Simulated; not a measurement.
# NbCrF6, a composed functional: a self-consistent calculation at fixed positions

Program: an electronic-structure code (development build), plane waves with its own PAW datasets. The cell matches entry 4030623 of the Crystallography Open Database, at 0.999 times its volume per atom.

## Input

Lengths are in Å, energies in eV and positions fractional. Keys for the starting density, mixing and convergence are left out.

```yaml
crystal:
  lattice:
    - [0.0, 5.53884, 0.0]
    - [5.53884, 0.0, 0.0]
    - [2.76942, 2.76942, -4.225462]
  atoms:
    - { symbol: Nb, position: [0.0, 0.0, 0.0] }
    - { symbol: Cr, position: [0.5, 0.5, 0.0] }
    - { symbol: F, position: [0.244, 0.244, 0.0] }
    - { symbol: F, position: [0.244, 0.756, 0.0] }
    - { symbol: F, position: [0.756, 0.756, 0.0] }
    - { symbol: F, position: [0.756, 0.244, 0.0] }
    - { symbol: F, position: [0.216, 0.216, 0.568] }
    - { symbol: F, position: [0.784, 0.784, 0.432] }
kpoints:
  mp_grid: { grid: [4, 4, 4], shift: [0.0, 0.0, 0.0] }
magnetization:
  spin_polarized: false
scf:
  occupations: { method: fermi_dirac, width: 0.1411 }
  lower_state_search: "off"
hamiltonian:
  pseudopotentials: { kind: paw }
  xc: { exchange: rpw86, correlation: pbe }
basis:
  ecutwfc: 420
```

## Result

- Free energy: -12887.5962 eV per cell, -1610.9495 eV per atom (its zero depends on the PAW datasets)
- Energy extrapolated to zero smearing: -12887.3784 eV per cell
- Valence electrons: 69
- k-points at the start of the run: 13
- Spin: not polarised

Electrons near each atom are the smooth valence density's integral over a sphere (radii in Å: Nb 1.40, Cr 1.40, F 0.96). The spheres may overlap, only waves up to 11 Å⁻¹ are summed, and the values aren't ionic charges.

| Atom | Electrons |
|---|---|
| Nb 1 | 12.75 |
| Cr 2 | 13.33 |
| F 3 | 6.78 |
| F 4 | 6.78 |
| F 5 | 6.78 |
| F 6 | 6.78 |
| F 7 | 6.79 |
| F 8 | 6.79 |

Long-wave Fourier components of the smooth valence density, as its integral over the cell times exp(-iG·r), in electrons:

| h k l | d, Å | Re | Im |
|---|---|---|---|
| 0 1 0 | 4.633 | 1.48 | 0.00 |
| 1 0 0 | 4.633 | 1.48 | 0.00 |
| 0 1 1 | 4.633 | 1.48 | 0.00 |
| 1 0 1 | 4.633 | 1.48 | 0.00 |
| 0 0 1 | 4.226 | 33.4 | 0.00 |
| 1 1 1 | 3.917 | 31.2 | 0.00 |
| 1 -1 0 | 3.917 | 31.2 | 0.00 |
| 1 1 0 | 2.872 | 5.78 | 0.00 |
| 1 1 2 | 2.872 | 5.78 | 0.00 |
| 1 -1 1 | 2.872 | 5.78 | 0.00 |
| 1 -1 -1 | 2.872 | 5.78 | 0.00 |
| 0 2 1 | 2.769 | 4.57 | 0.00 |
| 2 0 1 | 2.769 | 4.57 | 0.00 |
| 0 1 -1 | 2.511 | -8.02 | 0.00 |

This state isn't known to be the ground state.
